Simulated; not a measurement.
# Y2Co4, r2SCANh: a self-consistent calculation at fixed positions

Program: an electronic-structure code (development build), plane waves with its own PAW datasets. The cell matches entry 1540801 of the Crystallography Open Database, at 1.037 times its volume per atom.

## Input

Lengths are in Å, energies in eV and positions fractional. Keys for the starting density, mixing and convergence are left out.

```yaml
crystal:
  lattice:
    - [0.0, 3.65102, 3.65102]
    - [3.65102, 0.0, 3.65102]
    - [3.65102, 3.65102, 0.0]
  atoms:
    - { symbol: "Y", position: [0.0, 0.0, 0.0] }
    - { symbol: "Y", position: [0.25, 0.25, 0.25] }
    - { symbol: Co, position: [0.625, 0.625, 0.625] }
    - { symbol: Co, position: [0.125, 0.625, 0.625] }
    - { symbol: Co, position: [0.625, 0.625, 0.125] }
    - { symbol: Co, position: [0.625, 0.125, 0.625] }
kpoints:
  mp_grid: { grid: [3, 3, 3], shift: [0, 0, 0] }
magnetization:
  spin_polarized: false
scf:
  occupations: { method: fermi_dirac }
hamiltonian:
  pseudopotentials: { kind: paw }
  xc: r2scanh
basis:
  ecutwfc: 500
```

## Result

The hybrid ran on the mesh above. Its free energy and density were then corrected to a 4×4×4 mesh, by adding the change that an r2SCAN run showed between the two meshes.

- Free energy: -28238.0420 eV per cell, -4706.3403 eV per atom (its zero depends on the PAW datasets)
- Valence electrons: 90
- k-points at the start of the run: 4
- Spin: not polarised

Electrons near each atom are the smooth valence density's integral over a sphere (radii in Å: Y 1.40, Co 1.39). The spheres may overlap, only waves up to 11 Å⁻¹ are summed, and the values aren't ionic charges.

| Atom | Electrons |
|---|---|
| Y 1 | 8.98 |
| Y 2 | 8.98 |
| Co 3 | 16.71 |
| Co 4 | 16.71 |
| Co 5 | 16.71 |
| Co 6 | 16.71 |

Long-wave Fourier components of the smooth valence density, as its integral over the cell times exp(-iG·r), in electrons:

| h k l | d, Å | Re | Im |
|---|---|---|---|
| 0 1 0 | 4.216 | -13.3 | 13.3 |
| 1 0 0 | 4.216 | -13.3 | 13.3 |
| 0 0 1 | 4.216 | -13.3 | 13.3 |
| 1 1 1 | 4.216 | -13.3 | -13.3 |
| 0 1 -1 | 2.582 | 8.54 | 0.00 |
| 1 0 -1 | 2.582 | 8.54 | 0.00 |
| 1 2 1 | 2.582 | 8.54 | 0.00 |
| 1 -1 0 | 2.582 | 8.54 | 0.00 |
| 2 1 1 | 2.582 | 8.54 | 0.00 |
| 1 1 2 | 2.582 | 8.54 | 0.00 |
| 0 2 1 | 2.202 | 18.1 | 18.1 |
| 1 1 -1 | 2.202 | 18.1 | -18.1 |
| 1 2 0 | 2.202 | 18.1 | 18.1 |
| 1 -1 1 | 2.202 | 18.1 | -18.1 |

This state isn't known to be the ground state.
